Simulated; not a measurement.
# Ge2Ag2Ba, a composed functional: a self-consistent calculation at fixed positions

Program: an electronic-structure code (development build), plane waves with its own PAW datasets. The cell is strained, with displaced atoms. It was generated, and needn't be a real material.

## Input

Lengths are in Å, energies in eV and positions fractional. Keys for the starting density, mixing and convergence are left out.

```yaml
crystal:
  lattice:
    - [-0.073697, 4.604616, -0.061959]
    - [4.500816, -0.073697, -0.014994]
    - [2.231058, 2.337767, -5.412542]
  atoms:
    - { symbol: Ge, position: [0.39267, 0.351011, 0.254178] }
    - { symbol: Ge, position: [0.649138, 0.609611, 0.755105] }
    - { symbol: Ag, position: [0.703696, 0.204174, 0.502709] }
    - { symbol: Ag, position: [0.218173, 0.738715, 0.483884] }
    - { symbol: Ba, position: [0.000465, 0.973093, 0.994454] }
kpoints:
  mp_grid: { grid: [3, 3, 2], shift: [0, 0, 0] }
magnetization:
  spin_polarized: false
scf:
  occupations: { method: fermi_dirac }
hamiltonian:
  pseudopotentials: { kind: paw }
  xc: { exchange: pbe, correlation: pbe, exx: { coeff: 0.178 } }
basis:
  ecutwfc: 420
```

## Result

The hybrid ran on the mesh above. Its free energy and density were then corrected to a 4×4×4 mesh, by adding the change that a PBE run showed between the two meshes.

- Free energy: -29729.3808 eV per cell, -5945.8762 eV per atom (its zero depends on the PAW datasets)
- Valence electrons: 76
- k-points at the start of the run: 10
- Spin: not polarised

Electrons near each atom are the smooth valence density's integral over a sphere (radii in Å: Ge 1.40, Ag 1.40, Ba 1.40). The spheres may overlap, only waves up to 11 Å⁻¹ are summed, and the values aren't ionic charges.

| Atom | Electrons |
|---|---|
| Ge 1 | 13.01 |
| Ge 2 | 12.97 |
| Ag 3 | 18.20 |
| Ag 4 | 18.25 |
| Ba 5 | 7.39 |

Long-wave Fourier components of the smooth valence density, as its integral over the cell times exp(-iG·r), in electrons:

| h k l | d, Å | Re | Im |
|---|---|---|---|
| 0 0 1 | 5.372 | -26.1 | -1.15 |
| 1 0 1 | 4.272 | -11.1 | 2.69 |
| 1 0 0 | 4.189 | -11.4 | 1.70 |
| 0 1 1 | 4.161 | -12.5 | -0.78 |
| 0 1 0 | 4.139 | -6.82 | -0.41 |
| 1 -1 0 | 3.271 | -3.22 | -7.57 |
| 1 1 1 | 3.166 | 0.18 | -11.8 |
| 1 0 2 | 2.864 | 17.5 | -1.66 |
| 0 1 2 | 2.812 | 15.4 | 1.47 |
| 1 -1 1 | 2.811 | 26.6 | 2.20 |
| 0 1 -1 | 2.792 | 12.2 | 1.88 |
| 1 0 -1 | 2.790 | 18.6 | -0.97 |
| 1 -1 -1 | 2.776 | 26.8 | -0.04 |
| 1 1 2 | 2.756 | 24.4 | 12.1 |

This state isn't known to be the ground state.
